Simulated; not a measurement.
# Mg6Pt6, r2SCAN: a self-consistent calculation at fixed positions

Program: an electronic-structure code (development build), plane waves with its own PAW datasets. The cell is a known structure type with other elements put in, then strained and with its atoms displaced. It was generated, and needn't be a real material.

## Input

Lengths are in Å, energies in eV and positions fractional. Keys for the starting density, mixing and convergence are left out.

```yaml
crystal:
  lattice:
    - [1.709573, 3.011278, 0.02863]
    - [-1.730951, 3.023621, 0.028736]
    - [-0.000575, 0.179731, 18.770784]
  atoms:
    - { symbol: Mg, position: [0.009071, 0.00351, 0.124225] }
    - { symbol: Mg, position: [0.977635, 0.006581, 0.873861] }
    - { symbol: Mg, position: [0.361897, 0.320738, 0.29026] }
    - { symbol: Mg, position: [0.686876, 0.670161, 0.708156] }
    - { symbol: Mg, position: [0.669266, 0.681422, 0.455284] }
    - { symbol: Mg, position: [0.336392, 0.297145, 0.543389] }
    - { symbol: Pt, position: [0.351966, 0.34075, 0.0569] }
    - { symbol: Pt, position: [0.657857, 0.671464, 0.944323] }
    - { symbol: Pt, position: [0.686742, 0.663376, 0.220658] }
    - { symbol: Pt, position: [0.337321, 0.33355, 0.781798] }
    - { symbol: Pt, position: [0.013813, 0.967692, 0.368274] }
    - { symbol: Pt, position: [0.02302, 0.979286, 0.631763] }
kpoints:
  mp_grid: { grid: [6, 6, 1], shift: [0.0, 0.0, 0.5] }
magnetization:
  spin_polarized: false
scf:
  occupations: { method: fermi_dirac }
  lower_state_search: "off"
hamiltonian:
  pseudopotentials: { kind: paw }
  xc: r2scan
basis:
  ecutwfc: 500
```

## Result

- Free energy: -86777.8511 eV per cell, -7231.4876 eV per atom (its zero depends on the PAW datasets)
- Energy extrapolated to zero smearing: -86777.7659 eV per cell
- Valence electrons: 168
- k-points at the start of the run: 20
- Spin: not polarised

Electrons near each atom are the smooth valence density's integral over a sphere (radii in Å: Mg 1.40, Pt 1.40). The spheres may overlap, only waves up to 11 Å⁻¹ are summed, and the values aren't ionic charges.

| Atom | Electrons |
|---|---|
| Mg 1 | 9.71 |
| Mg 2 | 9.68 |
| Mg 3 | 9.96 |
| Mg 4 | 9.89 |
| Mg 5 | 9.31 |
| Mg 6 | 9.28 |
| Pt 7 | 17.06 |
| Pt 8 | 17.02 |
| Pt 9 | 17.16 |
| Pt 10 | 17.15 |
| Pt 11 | 17.18 |
| Pt 12 | 17.18 |

Long-wave Fourier components of the smooth valence density, as its integral over the cell times exp(-iG·r), in electrons:

| h k l | d, Å | Re | Im |
|---|---|---|---|
| 0 0 1 | 18.768 | 6.00 | -0.20 |
| 0 0 2 | 9.384 | -9.04 | 0.26 |
| 0 0 3 | 6.256 | 11.2 | 0.02 |
| 0 0 4 | 4.692 | -4.09 | -0.82 |
| 0 0 5 | 3.754 | 1.39 | -1.52 |
| 0 0 6 | 3.128 | -17.5 | 0.67 |
| 1 1 0 | 3.017 | -1.02 | 3.18 |
| 0 1 0 | 2.998 | 2.08 | 2.99 |
| 1 1 1 | 2.988 | -7.29 | -0.26 |
| 1 0 0 | 2.980 | -1.00 | 0.47 |
| 1 1 -1 | 2.970 | -2.54 | 1.12 |
| 0 1 1 | 2.965 | -6.50 | -1.61 |
| 0 1 -1 | 2.956 | -14.2 | -2.74 |
| 1 0 1 | 2.947 | -5.44 | 2.58 |

This state isn't known to be the ground state.
